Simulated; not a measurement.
# TbSi2Au2, r2SCAN: a self-consistent calculation at fixed positions

Program: an electronic-structure code (development build), plane waves with its own PAW datasets. The cell is a known structure type with other elements put in, at an estimated volume. It was generated, and needn't be a real material.

## Input

Lengths are in Å, energies in eV and positions fractional. Keys for the starting density, mixing and convergence are left out.

```yaml
crystal:
  lattice:
    - [0.0, 4.075321, 0.0]
    - [4.075321, 0.0, 0.0]
    - [2.03766, 2.03766, -5.290378]
  atoms:
    - { symbol: Tb, position: [0.0, 0.0, 0.0] }
    - { symbol: Si, position: [0.3963, 0.3963, 0.2074] }
    - { symbol: Si, position: [0.6037, 0.6037, 0.7926] }
    - { symbol: Au, position: [0.75, 0.25, 0.5] }
    - { symbol: Au, position: [0.25, 0.75, 0.5] }
kpoints:
  mp_grid: { grid: [5, 5, 4], shift: [0.5, 0.5, 0.0] }
magnetization:
  spin_polarized: false
scf:
  occupations: { method: fermi_dirac, width: 0.0315 }
  lower_state_search: standard
hamiltonian:
  pseudopotentials: { kind: paw }
  xc: r2scan
basis:
  ecutwfc: 500
```

## Result

- Free energy: -37559.2481 eV per cell, -7511.8496 eV per atom (its zero depends on the PAW datasets)
- Energy extrapolated to zero smearing: -37559.2392 eV per cell
- Valence electrons: 65
- k-points at the start of the run: 51 (the crystal's symmetry wasn't imposed)
- Spin: not polarised

Electrons near each atom are the smooth valence density's integral over a sphere (radii in Å: Tb 1.40, Si 1.40, Au 1.40). The spheres may overlap, only waves up to 11 Å⁻¹ are summed, and the values aren't ionic charges.

| Atom | Electrons |
|---|---|
| Tb 1 | 16.82 |
| Si 2 | 3.76 |
| Si 3 | 3.76 |
| Au 4 | 18.11 |
| Au 5 | 18.11 |

Long-wave Fourier components of the smooth valence density, as its integral over the cell times exp(-iG·r), in electrons:

| h k l | d, Å | Re | Im |
|---|---|---|---|
| 0 0 1 | 5.290 | -15.0 | 0.00 |
| 0 1 0 | 3.803 | 10.6 | 0.00 |
| 1 0 0 | 3.803 | 10.6 | 0.00 |
| 0 1 1 | 3.803 | 10.6 | 0.00 |
| 1 0 1 | 3.803 | 10.6 | 0.00 |
| 1 -1 0 | 2.882 | -9.56 | 0.00 |
| 1 1 1 | 2.882 | -9.58 | 0.00 |
| 0 1 -1 | 2.667 | 10.9 | 0.00 |
| 1 0 -1 | 2.667 | 10.9 | 0.00 |
| 0 1 2 | 2.667 | 10.9 | 0.00 |
| 1 0 2 | 2.667 | 10.9 | 0.00 |
| 0 0 2 | 2.645 | 30.0 | 0.00 |
| 1 1 0 | 2.531 | 30.0 | 0.00 |
| 1 -1 1 | 2.531 | 30.0 | 0.00 |

This state isn't known to be the ground state.
